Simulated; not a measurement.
# Cr4As4Fe4, PBEsol: a self-consistent calculation at fixed positions

Program: an electronic-structure code (development build), plane waves with its own PAW datasets. The cell is a known structure type with other elements put in, at an estimated volume. It was generated, and needn't be a real material.

## Input

Lengths are in Å, energies in eV and positions fractional. Keys for the starting density, mixing and convergence are left out.

```yaml
crystal:
  lattice:
    - [3.73544334, 0.0, 0.0]
    - [0.0, 3.73544334, 0.0]
    - [0.0, 0.0, 11.96551263]
  symmetry: { detect: false, time_reversal: true }
  atoms:
    - { symbol: Cr, position: [0.0, 0.0, 0.0], spin: 3.0 }
    - { symbol: Cr, position: [0.0, 0.0, 0.5], spin: 3.0 }
    - { symbol: Cr, position: [0.5, 0.5, 0.0], spin: 3.0 }
    - { symbol: Cr, position: [0.5, 0.5, 0.5], spin: 3.0 }
    - { symbol: As, position: [0.0, 0.5, 0.373] }
    - { symbol: As, position: [0.0, 0.5, 0.873] }
    - { symbol: As, position: [0.5, 0.0, 0.127] }
    - { symbol: As, position: [0.5, 0.0, 0.627] }
    - { symbol: Fe, position: [0.0, 0.5, 0.16465], spin: 4.0 }
    - { symbol: Fe, position: [0.0, 0.5, 0.66465], spin: 4.0 }
    - { symbol: Fe, position: [0.5, 0.0, 0.33535], spin: 4.0 }
    - { symbol: Fe, position: [0.5, 0.0, 0.83535], spin: 4.0 }
kpoints:
  mp_grid: { grid: [5, 5, 2], shift: [0.0, 0.0, 0.0] }
magnetization:
  spin_polarized: true
scf:
  occupations: { method: methfessel_paxton, width: 0.0958 }
  lower_state_search: standard
hamiltonian:
  pseudopotentials: { kind: paw }
  xc: pbesol
basis:
  ecutwfc: 420
```

## Result

- Free energy: -50443.7936 eV per cell, -4203.6495 eV per atom (its zero depends on the PAW datasets)
- Energy extrapolated to zero smearing: -50443.7966 eV per cell
- Valence electrons: 180
- k-points at the start of the run: 26
- Spin: collinear
- Total spin moment of the cell: about 0.0 μB

Electrons near each atom are the smooth valence density's integral over a sphere (radii in Å: Cr 1.40, As 1.40, Fe 1.40). The spheres may overlap, only waves up to 11 Å⁻¹ are summed, and the values aren't ionic charges. The spin moments are the program's own, from other spheres that don't overlap.

| Atom | Electrons | Spin moment, μB |
|---|---|---|
| Cr 1 | 13.95 | -0.58 |
| Cr 2 | 13.95 | 0.58 |
| Cr 3 | 13.95 | -0.58 |
| Cr 4 | 13.95 | 0.58 |
| As 5 | 14.58 | -0.05 |
| As 6 | 14.58 | 0.05 |
| As 7 | 14.58 | 0.05 |
| As 8 | 14.58 | -0.05 |
| Fe 9 | 15.50 | 2.52 |
| Fe 10 | 15.50 | -2.52 |
| Fe 11 | 15.50 | -2.52 |
| Fe 12 | 15.50 | 2.52 |

Long-wave Fourier components of the smooth valence density, as its integral over the cell times exp(-iG·r), in electrons:

| h k l | d, Å | Re | Im |
|---|---|---|---|
| 0 0 2 | 5.983 | 21.0 | 0.00 |
| 0 1 2 | 3.168 | 0.00 | -0.27 |
| 0 1 -2 | 3.168 | 0.00 | 0.27 |
| 1 0 2 | 3.168 | 0.00 | 0.27 |
| 1 0 -2 | 3.168 | 0.00 | -0.27 |
| 0 0 4 | 2.991 | -27.3 | 0.00 |
| 1 1 0 | 2.641 | -44.6 | 0.00 |
| 1 -1 0 | 2.641 | -44.6 | 0.00 |
| 1 1 2 | 2.416 | 51.4 | 0.00 |
| 1 1 -2 | 2.416 | 51.4 | 0.00 |
| 1 -1 2 | 2.416 | 51.4 | 0.00 |
| 1 -1 -2 | 2.416 | 51.4 | 0.00 |
| 0 1 4 | 2.335 | 0.00 | -30.5 |
| 0 1 -4 | 2.335 | 0.00 | 30.5 |

This state isn't known to be the ground state.
